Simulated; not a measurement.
# Sn2B4O12Mg2, a composed functional: a self-consistent calculation at fixed positions

Program: an electronic-structure code (development build), plane waves with its own PAW datasets. The cell is strained, with displaced atoms. It was generated, and needn't be a real material.

## Input

Lengths are in Å, energies in eV and positions fractional. Keys for the starting density, mixing and convergence are left out.

```yaml
crystal:
  lattice:
    - [4.680285, 2.612311, -4.933316]
    - [-2.279917, 3.941139, 0.069346]
    - [2.119641, 1.305835, 4.72459]
  atoms:
    - { symbol: Sn, position: [0.001438, 0.520056, 0.488183] }
    - { symbol: Sn, position: [0.503508, 0.979668, 0.997313] }
    - { symbol: B, position: [0.231642, 0.488461, 0.032631] }
    - { symbol: B, position: [0.720461, 0.017671, 0.533232] }
    - { symbol: B, position: [0.27025, 0.98002, 0.428233] }
    - { symbol: B, position: [0.778277, 0.507836, 0.957616] }
    - { symbol: O, position: [0.413374, 0.34647, 0.150596] }
    - { symbol: O, position: [0.907048, 0.860775, 0.657739] }
    - { symbol: O, position: [0.253531, 0.742569, 0.978088] }
    - { symbol: O, position: [0.741444, 0.287146, 0.489187] }
    - { symbol: O, position: [0.118734, 0.345457, 0.870618] }
    - { symbol: O, position: [0.626437, 0.84713, 0.343348] }
    - { symbol: O, position: [0.100936, 0.148068, 0.355375] }
    - { symbol: O, position: [0.576991, 0.625781, 0.835421] }
    - { symbol: O, position: [0.255801, 0.730774, 0.525543] }
    - { symbol: O, position: [0.750376, 0.249534, 0.998218] }
    - { symbol: O, position: [0.360243, 0.137881, 0.623147] }
    - { symbol: O, position: [0.890174, 0.62838, 0.155969] }
    - { symbol: Mg, position: [0.028303, 0.003387, 0.99575] }
    - { symbol: Mg, position: [0.492841, 0.54008, 0.463709] }
kpoints:
  mp_grid: { grid: [3, 4, 4], shift: [0.0, 0.0, 0.0] }
magnetization:
  spin_polarized: false
scf:
  occupations: { method: fermi_dirac }
  lower_state_search: "off"
hamiltonian:
  pseudopotentials: { kind: paw }
  xc: { exchange: r2scan, correlation: pbesol }
basis:
  ecutwfc: 500
```

## Result

- Free energy: -23427.3825 eV per cell, -1171.3691 eV per atom (its zero depends on the PAW datasets)
- Energy extrapolated to zero smearing: -23427.3825 eV per cell
- Valence electrons: 132
- k-points at the start of the run: 26
- Spin: not polarised

Electrons near each atom are the smooth valence density's integral over a sphere (radii in Å: Sn 1.40, B 1.15, O 0.95, Mg 1.40). The spheres may overlap, only waves up to 11 Å⁻¹ are summed, and the values aren't ionic charges.

| Atom | Electrons |
|---|---|
| Sn 1 | 12.89 |
| Sn 2 | 12.74 |
| B 3 | 6.72 |
| B 4 | 5.58 |
| B 5 | 6.14 |
| B 6 | 6.01 |
| O 7 | 5.97 |
| O 8 | 5.92 |
| O 9 | 6.18 |
| O 10 | 6.08 |
| O 11 | 6.18 |
| O 12 | 6.13 |
| O 13 | 5.98 |
| O 14 | 5.91 |
| O 15 | 6.14 |
| O 16 | 6.13 |
| O 17 | 6.04 |
| O 18 | 6.19 |
| Mg 19 | 10.15 |
| Mg 20 | 10.29 |

Long-wave Fourier components of the smooth valence density, as the integral over the cell of the density times exp(-iG·r), in electrons:

| h k l | d, Å | Re | Im |
|---|---|---|---|
| 1 0 0 | 7.040 | -0.47 | -3.01 |
| 0 0 1 | 5.161 | -0.08 | -2.08 |
| 1 0 -1 | 4.787 | -6.16 | -1.96 |
| 0 1 0 | 4.551 | -2.29 | 3.38 |
| 1 -1 0 | 3.849 | -3.25 | 0.52 |
| 1 1 0 | 3.796 | -1.58 | -4.48 |
| 1 0 1 | 3.732 | -0.63 | 0.58 |
| 2 0 0 | 3.520 | 16.4 | -2.45 |
| 0 1 1 | 3.451 | 11.9 | -0.18 |
| 0 1 -1 | 3.378 | 15.6 | -5.21 |
| 1 -1 -1 | 3.350 | 0.12 | 1.74 |
| 2 0 -1 | 3.332 | 2.07 | -0.37 |
| 1 1 -1 | 3.250 | 0.47 | -3.32 |
| 1 1 1 | 2.896 | 0.73 | 1.86 |

This state isn't known to be the ground state.
